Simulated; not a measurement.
# S2F2Tb2, r2SCAN0: a self-consistent calculation at fixed positions

Program: an electronic-structure code (development build), plane waves with its own PAW datasets. The cell matches entry 1532169 of the Crystallography Open Database, at 1.012 times its volume per atom.

## Input

Lengths are in Å, energies in eV and positions fractional. Keys for the starting density, mixing and convergence are left out.

```yaml
crystal:
  lattice:
    - [3.82505961, 0.0, 0.0]
    - [0.0, 3.82505961, 0.0]
    - [0.0, 0.0, 6.86527024]
  atoms:
    - { symbol: S, position: [0.25, 0.25, 0.6461], spin: 0.0 }
    - { symbol: S, position: [0.75, 0.75, 0.3539], spin: 0.0 }
    - { symbol: F, position: [0.75, 0.25, 0.0], spin: 0.0 }
    - { symbol: F, position: [0.25, 0.75, 0.0], spin: 0.0 }
    - { symbol: Tb, position: [0.25, 0.25, 0.22887], spin: 6.0 }
    - { symbol: Tb, position: [0.75, 0.75, 0.77113], spin: 6.0 }
kpoints:
  mp_grid: { grid: [5, 5, 3], shift: [0, 0, 0] }
magnetization:
  spin_polarized: true
scf:
  occupations: { method: fermi_dirac }
hamiltonian:
  pseudopotentials: { kind: paw }
  xc: r2scan0
basis:
  ecutwfc: 500
```

## Result

- Free energy: -23352.9836 eV per cell, -3892.1639 eV per atom (its zero depends on the PAW datasets)
- Energy extrapolated to zero smearing: -23352.9836 eV per cell
- Valence electrons: 64
- k-points at the start of the run: 12
- Spin: collinear
- Total spin moment of the cell: about 12.0 μB

Electrons near each atom are the smooth valence density's integral over a sphere (radii in Å: S 1.32, F 0.96, Tb 1.40). The spheres may overlap, only waves up to 11 Å⁻¹ are summed, and the values aren't ionic charges. The spin moments are the program's own, from other spheres that don't overlap.

| Atom | Electrons | Spin moment, μB |
|---|---|---|
| S 1 | 5.50 | -0.04 |
| S 2 | 5.50 | -0.04 |
| F 3 | 6.78 | -0.01 |
| F 4 | 6.78 | -0.01 |
| Tb 5 | 16.51 | 5.98 |
| Tb 6 | 16.51 | 5.98 |

Long-wave Fourier components of the smooth valence density, as its integral over the cell times exp(-iG·r), in electrons:

| h k l | d, Å | Re | Im |
|---|---|---|---|
| 0 0 1 | 6.865 | 11.4 | 0.00 |
| 0 0 2 | 3.433 | -14.4 | 0.00 |
| 0 1 1 | 3.341 | -19.3 | 0.00 |
| 0 1 -1 | 3.341 | 19.3 | 0.00 |
| 1 0 1 | 3.341 | -19.3 | 0.00 |
| 1 0 -1 | 3.341 | 19.3 | 0.00 |
| 1 1 0 | 2.705 | -15.1 | 0.00 |
| 1 -1 0 | 2.705 | 15.1 | 0.00 |
| 0 1 2 | 2.555 | -8.94 | 0.00 |
| 0 1 -2 | 2.555 | 8.94 | 0.00 |
| 1 0 2 | 2.555 | -8.94 | 0.00 |
| 1 0 -2 | 2.555 | 8.94 | 0.00 |
| 1 1 1 | 2.517 | 9.55 | 0.00 |
| 1 1 -1 | 2.517 | 9.55 | 0.00 |

This state isn't known to be the ground state. A hybrid can settle in a wrong state on a partly filled d or f shell, so these values are doubtful.
